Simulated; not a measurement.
# Ti2O4, r2SCAN: a self-consistent calculation at fixed positions

Program: an electronic-structure code (development build), plane waves with its own PAW datasets. The cell is a known structure type with other elements put in, at an estimated volume. It was generated, and needn't be a real material.

## Input

Lengths are in Å, energies in eV and positions fractional. Keys for the starting density, mixing and convergence are left out.

```yaml
crystal:
  lattice:
    - [4.556818, 0.0, 0.0]
    - [0.0, 4.556818, 0.0]
    - [0.0, 0.0, 3.14634]
  atoms:
    - { symbol: Ti, position: [0.0, 0.0, 0.0] }
    - { symbol: Ti, position: [0.5, 0.5, 0.5] }
    - { symbol: O, position: [0.3053, 0.3053, 0.0] }
    - { symbol: O, position: [0.1947, 0.8053, 0.5] }
    - { symbol: O, position: [0.6947, 0.6947, 0.0] }
    - { symbol: O, position: [0.8053, 0.1947, 0.5] }
kpoints:
  mp_grid: { grid: [4, 4, 6], shift: [0.5, 0.5, 0.5] }
magnetization:
  spin_polarized: false
scf:
  occupations: { method: fermi_dirac }
hamiltonian:
  pseudopotentials: { kind: paw }
  xc: r2scan
basis:
  ecutwfc: 500
```

## Result

- Free energy: -7292.2612 eV per cell, -1215.3769 eV per atom (its zero depends on the PAW datasets)
- Energy extrapolated to zero smearing: -7292.2612 eV per cell
- Valence electrons: 48
- k-points at the start of the run: 9
- Spin: not polarised

Electrons near each atom are the smooth valence density's integral over a sphere (radii in Å: Ti 1.40, O 0.95). The spheres may overlap, only waves up to 11 Å⁻¹ are summed, and the values aren't ionic charges.

| Atom | Electrons |
|---|---|
| Ti 1 | 11.53 |
| Ti 2 | 11.53 |
| O 3 | 5.76 |
| O 4 | 5.76 |
| O 5 | 5.76 |
| O 6 | 5.76 |

Long-wave Fourier components of the smooth valence density, as its integral over the cell times exp(-iG·r), in electrons:

| h k l | d, Å | Re | Im |
|---|---|---|---|
| 1 1 0 | 3.222 | 17.0 | 0.00 |
| 1 -1 0 | 3.222 | 17.0 | 0.00 |
| 0 1 1 | 2.589 | 6.98 | 0.00 |
| 0 1 -1 | 2.589 | 6.98 | 0.00 |
| 1 0 1 | 2.589 | 6.98 | 0.00 |
| 1 0 -1 | 2.589 | 6.98 | 0.00 |
| 0 2 0 | 2.278 | 0.16 | 0.00 |
| 2 0 0 | 2.278 | 0.16 | 0.00 |
| 1 1 1 | 2.251 | -12.6 | 0.00 |
| 1 1 -1 | 2.251 | -12.6 | 0.00 |
| 1 -1 1 | 2.251 | 12.6 | 0.00 |
| 1 -1 -1 | 2.251 | 12.6 | 0.00 |
| 1 2 0 | 2.038 | 7.50 | 0.00 |
| 1 -2 0 | 2.038 | -7.50 | 0.00 |

This state isn't known to be the ground state.
